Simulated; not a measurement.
# Hg6Si2O7, r2SCAN: a self-consistent calculation at fixed positions

Program: an electronic-structure code (development build), plane waves with its own PAW datasets. The cell is strained, with displaced atoms. It was generated, and needn't be a real material.

## Input

Lengths are in Å, energies in eV and positions fractional. Keys for the starting density, mixing and convergence are left out.

```yaml
crystal:
  lattice:
    - [5.999741, 3.960505, -0.029736]
    - [5.914741, -3.83037, -0.019252]
    - [2.271356, 0.032155, -5.683806]
  atoms:
    - { symbol: Hg, position: [0.123443, 0.120773, 0.948781] }
    - { symbol: Hg, position: [0.882138, 0.893576, 0.039536] }
    - { symbol: Hg, position: [0.355184, 0.881979, 0.419946] }
    - { symbol: Hg, position: [0.117856, 0.648122, 0.579601] }
    - { symbol: Hg, position: [0.636693, 0.129258, 0.586243] }
    - { symbol: Hg, position: [0.87997, 0.359813, 0.422933] }
    - { symbol: Si, position: [0.656453, 0.660962, 0.884793] }
    - { symbol: Si, position: [0.34739, 0.343616, 0.105222] }
    - { symbol: O, position: [0.296265, 0.307668, 0.907047] }
    - { symbol: O, position: [0.710238, 0.688656, 0.10731] }
    - { symbol: O, position: [0.476384, 0.140507, 0.276181] }
    - { symbol: O, position: [0.861832, 0.506221, 0.73384] }
    - { symbol: O, position: [0.53314, 0.861933, 0.738546] }
    - { symbol: O, position: [0.142268, 0.478395, 0.263656] }
    - { symbol: O, position: [0.498506, 0.492542, 0.996459] }
kpoints:
  mp_grid: { grid: [3, 3, 3], shift: [0.5, 0.0, 0.0] }
magnetization:
  spin_polarized: false
scf:
  occupations: { method: fermi_dirac, width: 0.0939 }
  lower_state_search: "off"
hamiltonian:
  pseudopotentials: { kind: paw }
  xc: r2scan
basis:
  ecutwfc: 500
```

## Result

- Free energy: -88226.5190 eV per cell, -5881.7679 eV per atom (its zero depends on the PAW datasets)
- Energy extrapolated to zero smearing: -88226.5190 eV per cell
- Valence electrons: 170
- k-points at the start of the run: 14
- Spin: not polarised

Electrons near each atom are the smooth valence density's integral over a sphere (radii in Å: Hg 1.40, Si 1.40, O 0.95). The spheres may overlap, only waves up to 11 Å⁻¹ are summed, and the values aren't ionic charges.

| Atom | Electrons |
|---|---|
| Hg 1 | 18.59 |
| Hg 2 | 18.55 |
| Hg 3 | 18.55 |
| Hg 4 | 18.52 |
| Hg 5 | 18.57 |
| Hg 6 | 18.55 |
| Si 7 | 7.18 |
| Si 8 | 8.00 |
| O 9 | 5.95 |
| O 10 | 5.81 |
| O 11 | 5.81 |
| O 12 | 5.78 |
| O 13 | 5.91 |
| O 14 | 5.82 |
| O 15 | 5.88 |

Long-wave Fourier components of the smooth valence density, as the integral over the cell of the density times exp(-iG·r), in electrons:

| h k l | d, Å | Re | Im |
|---|---|---|---|
| 1 0 0 | 6.424 | 13.4 | -0.56 |
| 0 1 0 | 6.308 | 13.1 | -2.46 |
| 0 0 1 | 5.674 | -10.8 | 1.89 |
| 1 1 0 | 5.522 | -11.9 | 0.23 |
| 1 1 1 | 5.005 | -12.3 | 1.49 |
| 1 0 1 | 4.811 | 8.13 | 0.16 |
| 0 1 1 | 4.749 | 10.5 | 0.05 |
| 1 -1 0 | 3.895 | -21.6 | -1.92 |
| 1 0 -1 | 3.853 | 11.4 | -0.25 |
| 0 1 -1 | 3.834 | 9.95 | -1.64 |
| 2 1 1 | 3.451 | -5.87 | 1.12 |
| 1 2 1 | 3.392 | -5.18 | -1.35 |
| 1 1 -1 | 3.375 | 5.36 | 0.46 |
| 2 1 0 | 3.353 | -4.18 | -0.42 |

This state isn't known to be the ground state.
